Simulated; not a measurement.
# Y2Zn2SrSi2, r2SCAN: a self-consistent calculation at fixed positions

Program: an electronic-structure code (development build), plane waves with its own PAW datasets. The cell is a stack of two films. It was generated, and needn't be a real material.

## Input

Lengths are in Å, energies in eV and positions fractional. Keys for the starting density, mixing and convergence are left out.

```yaml
crystal:
  lattice:
    - [3.762369, 0.043777, 0.030151]
    - [-0.058298, -5.121011, 0.033519]
    - [0.069472, -0.057996, 8.807124]
  atoms:
    - { symbol: "Y", position: [0.666906, 0.670332, 0.134012] }
    - { symbol: "Y", position: [0.680877, 0.122558, 0.378235] }
    - { symbol: Zn, position: [0.276045, 0.108591, 0.132784] }
    - { symbol: Zn, position: [0.162899, 0.644298, 0.392762] }
    - { symbol: Sr, position: [0.264348, 0.858923, 0.73868] }
    - { symbol: Si, position: [0.677479, 0.239815, 0.88879] }
    - { symbol: Si, position: [0.659438, 0.342696, 0.620117] }
kpoints:
  mp_grid: { grid: [5, 4, 2], shift: [0.0, 0.5, 0.0] }
magnetization:
  spin_polarized: false
scf:
  occupations: { method: methfessel_paxton, width: 0.0177 }
  lower_state_search: "off"
hamiltonian:
  pseudopotentials: { kind: paw }
  xc: r2scan
basis:
  ecutwfc: 500
```

## Result

- Free energy: -19203.2949 eV per cell, -2743.3278 eV per atom (its zero depends on the PAW datasets)
- Energy extrapolated to zero smearing: -19203.2949 eV per cell
- Valence electrons: 64
- k-points at the start of the run: 20
- Spin: not polarised

Electrons near each atom are the smooth valence density's integral over a sphere (radii in Å: Y 1.40, Zn 1.40, Sr 1.40, Si 1.40). The spheres may overlap, only waves up to 11 Å⁻¹ are summed, and the values aren't ionic charges.

| Atom | Electrons |
|---|---|
| Y 1 | 8.86 |
| Y 2 | 9.09 |
| Zn 3 | 11.34 |
| Zn 4 | 11.20 |
| Sr 5 | 8.11 |
| Si 6 | 3.15 |
| Si 7 | 3.34 |

Long-wave Fourier components of the smooth valence density, as its integral over the cell times exp(-iG·r), in electrons:

| h k l | d, Å | Re | Im |
|---|---|---|---|
| 0 0 1 | 8.806 | -2.33 | -16.3 |
| 0 1 0 | 5.120 | 6.98 | 3.75 |
| 0 1 1 | 4.452 | 3.81 | -2.60 |
| 0 0 2 | 4.403 | -5.29 | -1.08 |
| 0 1 -1 | 4.400 | 5.36 | -3.49 |
| 1 0 0 | 3.761 | -5.01 | -8.43 |
| 1 0 1 | 3.479 | -4.94 | 0.69 |
| 1 0 -1 | 3.439 | -4.45 | -0.67 |
| 0 1 2 | 3.361 | -7.34 | -7.99 |
| 0 1 -2 | 3.316 | -2.07 | 2.00 |
| 1 -1 0 | 3.065 | -9.49 | -8.63 |
| 1 1 0 | 2.998 | 0.98 | 0.14 |
| 0 0 3 | 2.935 | -2.84 | -21.8 |
| 1 -1 1 | 2.900 | 15.6 | -9.11 |

This state isn't known to be the ground state.
